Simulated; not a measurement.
# HfF6Rb2, r2SCAN: a self-consistent calculation at fixed positions

Program: an electronic-structure code (development build), plane waves with its own PAW datasets. The cell is strained, with displaced atoms. It was generated, and needn't be a real material.

## Input

Lengths are in Å, energies in eV and positions fractional. Keys for the starting density, mixing and convergence are left out.

```yaml
crystal:
  lattice:
    - [6.372677, -0.023033, -0.00691]
    - [-3.206286, 5.525092, 0.02582]
    - [-0.005424, 0.020272, 4.929449]
  atoms:
    - { symbol: Hf, position: [0.038093, 0.026829, 0.990764] }
    - { symbol: F, position: [0.134387, 0.820533, 0.204035] }
    - { symbol: F, position: [0.146942, 0.301315, 0.201209] }
    - { symbol: F, position: [0.642746, 0.826713, 0.226296] }
    - { symbol: F, position: [0.858348, 0.165508, 0.791574] }
    - { symbol: F, position: [0.354137, 0.178693, 0.783072] }
    - { symbol: F, position: [0.827999, 0.672085, 0.78841] }
    - { symbol: Rb, position: [0.345416, 0.693276, 0.723976] }
    - { symbol: Rb, position: [0.648579, 0.323803, 0.319705] }
kpoints:
  mp_grid: { grid: [3, 3, 4], shift: [0.0, 0.5, 0.0] }
magnetization:
  spin_polarized: false
scf:
  occupations: { method: fermi_dirac }
  lower_state_search: "off"
hamiltonian:
  pseudopotentials: { kind: paw }
  xc: r2scan
basis:
  ecutwfc: 500
```

## Result

- Free energy: -27161.9627 eV per cell, -3017.9959 eV per atom (its zero depends on the PAW datasets)
- Energy extrapolated to zero smearing: -27161.9627 eV per cell
- Valence electrons: 86
- k-points at the start of the run: 19
- Spin: not polarised

Electrons near each atom are the smooth valence density's integral over a sphere (radii in Å: Hf 1.40, F 0.96, Rb 1.40). The spheres may overlap, only waves up to 11 Å⁻¹ are summed, and the values aren't ionic charges.

| Atom | Electrons |
|---|---|
| Hf 1 | 24.36 |
| F 2 | 6.75 |
| F 3 | 6.82 |
| F 4 | 6.68 |
| F 5 | 6.75 |
| F 6 | 6.75 |
| F 7 | 6.71 |
| Rb 8 | 7.44 |
| Rb 9 | 7.44 |

Long-wave Fourier components of the smooth valence density, as its integral over the cell times exp(-iG·r), in electrons:

| h k l | d, Å | Re | Im |
|---|---|---|---|
| 1 -1 0 | 5.535 | 23.4 | -1.82 |
| 0 1 0 | 5.513 | 23.4 | -3.47 |
| 1 0 0 | 5.500 | 21.1 | -4.50 |
| 0 0 1 | 4.929 | 27.1 | 1.85 |
| 1 -1 -1 | 3.692 | 20.9 | -0.97 |
| 0 1 1 | 3.690 | 22.9 | -1.96 |
| 1 0 1 | 3.675 | 22.1 | -5.82 |
| 1 -1 1 | 3.670 | 23.5 | 0.56 |
| 1 0 -1 | 3.667 | 24.0 | -6.53 |
| 0 1 -1 | 3.660 | 19.9 | -3.28 |
| 1 -2 0 | 3.194 | 15.6 | 5.12 |
| 2 -1 0 | 3.186 | 15.3 | -4.24 |
| 1 1 0 | 3.174 | 13.9 | -8.42 |
| 2 -2 0 | 2.767 | -5.55 | -2.83 |

This state isn't known to be the ground state.
